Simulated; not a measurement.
# CuC2N2S2, PBE +U: a self-consistent calculation at fixed positions

Program: an electronic-structure code (development build), plane waves with its own PAW datasets. The cell is a slab in vacuum. It was generated, and needn't be a real material.

## Input

Lengths are in Å, energies in eV and positions fractional. Keys for the starting density, mixing and convergence are left out.

```yaml
crystal:
  lattice:
    - [5.403692, 0.0, 0.0]
    - [0.903509, 5.730395, 0.0]
    - [0.0, 0.0, 15.807479]
  atoms:
    - { symbol: Cu, position: [0.117296, 0.019862, 0.123166], spin: 1.0 }
    - { symbol: C, position: [0.681893, 0.82123, 0.176992] }
    - { symbol: C, position: [0.551421, 0.222771, 0.066981] }
    - { symbol: "N", position: [0.365713, 0.169288, 0.085639] }
    - { symbol: "N", position: [0.870562, 0.870841, 0.162981] }
    - { symbol: S, position: [0.414581, 0.749078, 0.204288] }
    - { symbol: S, position: [0.814346, 0.295079, 0.043305] }
kpoints:
  mp_grid: { grid: [4, 3, 1], shift: [0.5, 0.0, 0.0] }
magnetization:
  spin_polarized: true
scf:
  occupations: { method: fermi_dirac }
  lower_state_search: "off"
hamiltonian:
  pseudopotentials: { kind: paw }
  xc: pbe
  hubbard:
    projectors: all-electron-ortho-atomic
    sites: [{ species: Cu, l: d, u_eff: 2.67 }]
basis:
  ecutwfc: 420
```

## Result

- Free energy: -9696.1874 eV per cell, -1385.1696 eV per atom (its zero depends on the PAW datasets)
- Energy extrapolated to zero smearing: -9696.1670 eV per cell
- Valence electrons: 49
- k-points at the start of the run: 6
- Spin: collinear
- Total spin moment of the cell: about 0.9 μB

Electrons near each atom are the smooth valence density's integral over a sphere (radii in Å: Cu 1.40, C 1.06, N 1.02, S 1.32). The spheres may overlap, only waves up to 11 Å⁻¹ are summed, and the values aren't ionic charges. The spin moments are the program's own, from other spheres that don't overlap.

| Atom | Electrons | Spin moment, μB |
|---|---|---|
| Cu 1 | 19.17 | 0.37 |
| C 2 | 5.06 | 0.00 |
| C 3 | 5.08 | 0.00 |
| N 4 | 5.52 | 0.04 |
| N 5 | 5.55 | 0.04 |
| S 6 | 5.65 | 0.05 |
| S 7 | 5.73 | 0.04 |

Eigenvalues of the Hubbard occupation matrices (spin up; spin down):

- Cu 1 3d: 0.95 0.98 0.98 0.99 1.00; 0.64 0.98 0.98 0.99 1.00

Long-wave Fourier components of the smooth valence density, as the integral over the cell of the density times exp(-iG·r), in electrons:

| h k l | d, Å | Re | Im |
|---|---|---|---|
| 0 0 1 | 15.807 | 32.7 | -32.1 |
| 0 0 2 | 7.904 | 0.79 | -37.6 |
| 0 1 0 | 5.730 | 23.2 | -2.93 |
| 0 1 1 | 5.387 | 19.3 | -24.5 |
| 0 1 -1 | 5.387 | 11.7 | 8.95 |
| 1 0 0 | 5.338 | 6.17 | -5.72 |
| 0 0 3 | 5.269 | -18.8 | -20.1 |
| 1 0 1 | 5.057 | 0.30 | -7.93 |
| 1 0 -1 | 5.057 | 10.4 | 0.43 |
| 0 1 2 | 4.639 | -3.90 | -35.6 |
| 0 1 -2 | 4.639 | 1.04 | 7.81 |
| 1 0 2 | 4.423 | -6.60 | -7.28 |
| 1 0 -2 | 4.423 | 8.33 | 8.98 |
| 1 1 0 | 4.250 | 9.03 | -10.4 |

This state isn't known to be the ground state.
